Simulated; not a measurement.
# Rb2FeF6, a composed functional: a self-consistent calculation at fixed positions

Program: an electronic-structure code (development build), plane waves with its own PAW datasets. The cell is a known structure type with other elements put in, then strained and with its atoms displaced. It was generated, and needn't be a real material.

## Input

Lengths are in Å, energies in eV and positions fractional. Keys for the starting density, mixing and convergence are left out.

```yaml
crystal:
  lattice:
    - [0.045767, 4.28123, 4.274315]
    - [4.236679, 0.056296, 4.263785]
    - [4.241384, 4.275406, 0.051591]
  atoms:
    - { symbol: Rb, position: [0.262504, 0.235961, 0.241279] }
    - { symbol: Rb, position: [0.745415, 0.751102, 0.752183] }
    - { symbol: Fe, position: [0.983078, 0.992056, 0.007599] }
    - { symbol: F, position: [0.79803, 0.219272, 0.196925] }
    - { symbol: F, position: [0.200813, 0.789787, 0.214466] }
    - { symbol: F, position: [0.211159, 0.781836, 0.808936] }
    - { symbol: F, position: [0.783427, 0.202226, 0.805002] }
    - { symbol: F, position: [0.193108, 0.19319, 0.810905] }
    - { symbol: F, position: [0.784829, 0.796742, 0.217976] }
kpoints:
  mp_grid: { grid: [4, 4, 4], shift: [0.5, 0.5, 0.0] }
magnetization:
  spin_polarized: false
scf:
  occupations: { method: fermi_dirac }
  lower_state_search: "off"
hamiltonian:
  pseudopotentials: { kind: paw }
  xc: { exchange: r2scan, correlation: pbe }
basis:
  ecutwfc: 500
```

## Result

- Free energy: -15904.6184 eV per cell, -1767.1798 eV per atom (its zero depends on the PAW datasets)
- Energy extrapolated to zero smearing: -15904.4316 eV per cell
- Valence electrons: 76
- k-points at the start of the run: 32
- Spin: not polarised

Electrons near each atom are the smooth valence density's integral over a sphere (radii in Å: Rb 1.40, Fe 1.40, F 0.96). The spheres may overlap, only waves up to 11 Å⁻¹ are summed, and the values aren't ionic charges.

| Atom | Electrons |
|---|---|
| Rb 1 | 7.47 |
| Rb 2 | 7.47 |
| Fe 3 | 19.14 |
| F 4 | 6.77 |
| F 5 | 6.76 |
| F 6 | 6.79 |
| F 7 | 6.80 |
| F 8 | 6.79 |
| F 9 | 6.82 |

Long-wave Fourier components of the smooth valence density, as its integral over the cell times exp(-iG·r), in electrons:

| h k l | d, Å | Re | Im |
|---|---|---|---|
| 1 1 1 | 4.951 | 24.2 | 1.26 |
| 1 0 0 | 4.880 | 23.2 | 1.70 |
| 0 0 1 | 4.871 | 25.7 | -1.29 |
| 0 1 0 | 4.864 | 24.2 | 0.89 |
| 1 0 1 | 4.250 | 15.5 | 0.07 |
| 1 1 0 | 4.243 | 15.9 | 1.32 |
| 0 1 1 | 4.216 | 15.6 | -1.64 |
| 2 1 1 | 3.025 | 11.8 | 0.27 |
| 1 1 2 | 3.011 | 12.2 | 1.33 |
| 1 2 1 | 3.005 | 11.8 | 2.99 |
| 0 1 -1 | 2.981 | 12.0 | -0.49 |
| 1 0 -1 | 2.976 | 12.1 | 1.17 |
| 1 -1 0 | 2.975 | 11.0 | 0.51 |
| 2 1 2 | 2.581 | 9.37 | 1.31 |

This state isn't known to be the ground state.
